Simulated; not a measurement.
# C6NH7, r2SCAN: a self-consistent calculation at fixed positions

Program: an electronic-structure code (development build), plane waves with its own PAW datasets. The system is an isolated atom, molecule or cluster in a periodic box.

## Input

Lengths are in Å, energies in eV and positions fractional. Keys for the starting density, mixing and convergence are left out.

```yaml
crystal:
  lattice:
    - [13.187812, 0.0, 0.0]
    - [0.0, 12.790148, 0.0]
    - [0.0, 0.0, 15.535437]
  atoms:
    - { symbol: C, position: [0.430001069, 0.574725881, 0.53178544] }
    - { symbol: "N", position: [0.382495636, 0.602026233, 0.456362379] }
    - { symbol: C, position: [0.420256323, 0.571073062, 0.386907174] }
    - { symbol: C, position: [0.497088674, 0.491301119, 0.380196428] }
    - { symbol: C, position: [0.536383469, 0.461293674, 0.456303123] }
    - { symbol: C, position: [0.505228433, 0.502269745, 0.536337074] }
    - { symbol: C, position: [0.555321507, 0.471365039, 0.618135269] }
    - { symbol: H, position: [0.388306279, 0.609940675, 0.586834866] }
    - { symbol: H, position: [0.378297507, 0.578964643, 0.327472109] }
    - { symbol: H, position: [0.520149117, 0.458933406, 0.321131397] }
    - { symbol: H, position: [0.609063548, 0.410648484, 0.462738971] }
    - { symbol: H, position: [0.507122605, 0.502859612, 0.678868603] }
    - { symbol: H, position: [0.550099467, 0.390059325, 0.626316229] }
    - { symbol: H, position: [0.621702493, 0.496106033, 0.631703929] }
kpoints:
  mp_grid: { grid: [1, 1, 1], shift: [0.0, 0.0, 0.0] }
magnetization:
  spin_polarized: false
scf:
  occupations: { method: fixed }
  lower_state_search: "off"
hamiltonian:
  pseudopotentials: { kind: paw }
  xc: r2scan
basis:
  ecutwfc: 500
```

## Result

- Free energy: -2005.2813 eV per cell, -143.2344 eV per atom (its zero depends on the PAW datasets)
- Valence electrons: 36
- k-points at the start of the run: 1
- Spin: not polarised

Electrons near each atom are the smooth valence density's integral over a sphere (radii in Å: C 1.06, N 1.02, H 0.66). The spheres may overlap, only waves up to 11 Å⁻¹ are summed, and the values aren't ionic charges.

| Atom | Electrons |
|---|---|
| C 1 | 4.80 |
| N 2 | 5.59 |
| C 3 | 5.02 |
| C 4 | 4.76 |
| C 5 | 4.69 |
| C 6 | 4.82 |
| C 7 | 4.78 |
| H 8 | 0.85 |
| H 9 | 0.90 |
| H 10 | 0.92 |
| H 11 | 0.80 |
| H 12 | 0.76 |
| H 13 | 0.93 |
| H 14 | 1.07 |

Long-wave Fourier components of the smooth valence density, as its integral over the cell times exp(-iG·r), in electrons:

| h k l | d, Å | Re | Im |
|---|---|---|---|
| 0 0 1 | 15.535 | -29.4 | -2.52 |
| 1 0 0 | 13.188 | -31.5 | -4.23 |
| 0 1 0 | 12.790 | -32.2 | 4.38 |
| 1 0 1 | 10.054 | 22.4 | 5.92 |
| 1 0 -1 | 10.054 | 28.9 | 1.86 |
| 0 1 1 | 9.874 | 28.0 | -1.92 |
| 0 1 -1 | 9.874 | 24.4 | -6.13 |
| 1 1 0 | 9.181 | 33.5 | 0.01 |
| 1 -1 0 | 9.181 | 23.2 | 6.10 |
| 1 1 1 | 7.904 | -26.0 | -2.54 |
| 1 1 -1 | 7.904 | -28.9 | 2.55 |
| 1 -1 1 | 7.904 | -14.4 | -6.62 |
| 1 -1 -1 | 7.904 | -22.8 | -4.80 |
| 0 0 2 | 7.768 | 14.6 | 3.58 |

This state isn't known to be the ground state.
